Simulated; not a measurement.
# SbF6NaSr2Ir4, PBE: a self-consistent calculation at fixed positions

Program: an electronic-structure code (development build), plane waves with its own PAW datasets. The cell is a stack of two films. It was generated, and needn't be a real material.

## Input

Lengths are in Å, energies in eV and positions fractional. Keys for the starting density, mixing and convergence are left out.

```yaml
crystal:
  lattice:
    - [5.757156, 0.053567, -0.063384]
    - [2.924968, 5.040705, -0.056898]
    - [-0.110391, -0.050692, 10.024082]
  atoms:
    - { symbol: Sb, position: [0.602717, 0.349294, 0.178714] }
    - { symbol: F, position: [0.751849, 0.47859, 0.073512] }
    - { symbol: F, position: [0.455077, 0.619782, 0.286896] }
    - { symbol: F, position: [0.459763, 0.19807, 0.288995] }
    - { symbol: F, position: [0.741456, 0.049511, 0.072853] }
    - { symbol: F, position: [0.896725, 0.19719, 0.292256] }
    - { symbol: F, position: [0.312258, 0.476202, 0.068846] }
    - { symbol: Na, position: [0.270149, 0.007142, 0.431765] }
    - { symbol: Sr, position: [0.893163, 0.384892, 0.610203] }
    - { symbol: Sr, position: [0.234371, 0.71175, 0.717513] }
    - { symbol: Ir, position: [0.722892, 0.214368, 0.880999] }
    - { symbol: Ir, position: [0.237582, 0.217016, 0.889746] }
    - { symbol: Ir, position: [0.560886, 0.043243, 0.66213] }
    - { symbol: Ir, position: [0.720032, 0.718468, 0.88666] }
kpoints:
  mp_grid: { grid: [4, 4, 2], shift: [0.5, 0.0, 0.5] }
magnetization:
  spin_polarized: false
scf:
  occupations: { method: fermi_dirac }
  lower_state_search: "off"
hamiltonian:
  pseudopotentials: { kind: paw }
  xc: pbe
basis:
  ecutwfc: 420
```

## Result

- Free energy: -67642.7647 eV per cell, -4831.6260 eV per atom (its zero depends on the PAW datasets)
- Energy extrapolated to zero smearing: -67642.5282 eV per cell
- Valence electrons: 154
- k-points at the start of the run: 16
- Spin: not polarised

Electrons near each atom are the smooth valence density's integral over a sphere (radii in Å: Sb 1.40, F 0.96, Na 1.40, Sr 1.40, Ir 1.40). The spheres may overlap, only waves up to 11 Å⁻¹ are summed, and the values aren't ionic charges.

| Atom | Electrons |
|---|---|
| Sb 1 | 15.64 |
| F 2 | 6.85 |
| F 3 | 6.87 |
| F 4 | 6.78 |
| F 5 | 6.82 |
| F 6 | 6.80 |
| F 7 | 6.81 |
| Na 8 | 8.36 |
| Sr 9 | 8.09 |
| Sr 10 | 8.07 |
| Ir 11 | 15.77 |
| Ir 12 | 15.64 |
| Ir 13 | 15.72 |
| Ir 14 | 15.65 |

Long-wave Fourier components of the smooth valence density, as its integral over the cell times exp(-iG·r), in electrons:

| h k l | d, Å | Re | Im |
|---|---|---|---|
| 0 0 1 | 10.022 | 30.9 | 15.4 |
| 1 1 0 | 5.032 | 2.32 | 0.83 |
| 0 1 0 | 5.013 | 3.58 | -36.3 |
| 0 0 2 | 5.011 | -13.6 | 9.71 |
| 1 0 0 | 4.952 | -30.8 | 22.4 |
| 1 1 -1 | 4.541 | 3.86 | 40.6 |
| 0 1 -1 | 4.501 | -6.74 | -24.5 |
| 0 1 1 | 4.466 | -25.0 | 3.66 |
| 1 0 -1 | 4.465 | -1.21 | 12.5 |
| 1 1 1 | 4.454 | 1.48 | -17.8 |
| 1 0 1 | 4.415 | -6.89 | 27.4 |
| 1 1 -2 | 3.594 | -31.1 | 2.78 |
| 0 1 -2 | 3.562 | -1.00 | -8.16 |
| 1 0 -2 | 3.547 | 4.83 | -7.38 |

This state isn't known to be the ground state.
